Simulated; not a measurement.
# Se4Au2Co2, a composed functional: a self-consistent calculation at fixed positions

Program: an electronic-structure code (development build), plane waves with its own PAW datasets. The cell is a known structure type with other elements put in, at an estimated volume. It was generated, and needn't be a real material.

## Input

Lengths are in Å, energies in eV and positions fractional. Keys for the starting density, mixing and convergence are left out.

```yaml
crystal:
  lattice:
    - [3.65966, 0.0, 0.0]
    - [1.82983, -5.40164, 0.0]
    - [0.0, 0.0, -7.986617]
  atoms:
    - { symbol: Se, position: [0.61077, 0.77846, 0.94839] }
    - { symbol: Se, position: [0.38923, 0.22154, 0.44839] }
    - { symbol: Se, position: [0.38923, 0.22154, 0.05161] }
    - { symbol: Se, position: [0.61077, 0.77846, 0.55161] }
    - { symbol: Au, position: [0.08659, 0.82682, 0.75] }
    - { symbol: Au, position: [0.91341, 0.17318, 0.25] }
    - { symbol: Co, position: [0.8391, 0.3218, 0.75] }
    - { symbol: Co, position: [0.1609, 0.6782, 0.25] }
kpoints:
  mp_grid: { grid: [5, 4, 3], shift: [0.0, 0.0, 0.5] }
magnetization:
  spin_polarized: false
scf:
  occupations: { method: fermi_dirac }
  lower_state_search: "off"
hamiltonian:
  pseudopotentials: { kind: paw }
  xc:
    exchange: { pbe: { weight: 1.0, kappa: 1.175, mu: 0.1625 } }
    correlation: pbesol
basis:
  ecutwfc: 420
```

## Result

- Free energy: -58161.3809 eV per cell, -7270.1726 eV per atom (its zero depends on the PAW datasets)
- Energy extrapolated to zero smearing: -58161.1560 eV per cell
- Valence electrons: 136
- k-points at the start of the run: 22
- Spin: not polarised

Electrons near each atom are the smooth valence density's integral over a sphere (radii in Å: Se 1.40, Au 1.40, Co 1.39). The spheres may overlap, only waves up to 11 Å⁻¹ are summed, and the values aren't ionic charges.

| Atom | Electrons |
|---|---|
| Se 1 | 15.14 |
| Se 2 | 15.14 |
| Se 3 | 15.14 |
| Se 4 | 15.14 |
| Au 5 | 18.14 |
| Au 6 | 18.14 |
| Co 7 | 16.04 |
| Co 8 | 16.04 |

Long-wave Fourier components of the smooth valence density, as its integral over the cell times exp(-iG·r), in electrons:

| h k l | d, Å | Re | Im |
|---|---|---|---|
| 0 1 0 | 5.402 | 11.5 | 0.00 |
| 0 1 1 | 4.474 | -16.7 | 0.00 |
| 0 1 -1 | 4.474 | 16.7 | 0.00 |
| 0 0 2 | 3.993 | -16.6 | 0.00 |
| 1 0 0 | 3.466 | 0.50 | 0.00 |
| 1 1 0 | 3.466 | 0.50 | 0.00 |
| 0 1 2 | 3.211 | 6.16 | 0.00 |
| 0 1 -2 | 3.211 | 6.16 | 0.00 |
| 1 0 1 | 3.180 | -18.4 | 0.00 |
| 1 0 -1 | 3.180 | 18.4 | 0.00 |
| 1 1 1 | 3.180 | 18.4 | 0.00 |
| 1 1 -1 | 3.180 | -18.4 | 0.00 |
| 0 2 0 | 2.701 | -64.3 | 0.00 |
| 1 0 2 | 2.618 | -53.9 | 0.00 |

This state isn't known to be the ground state.
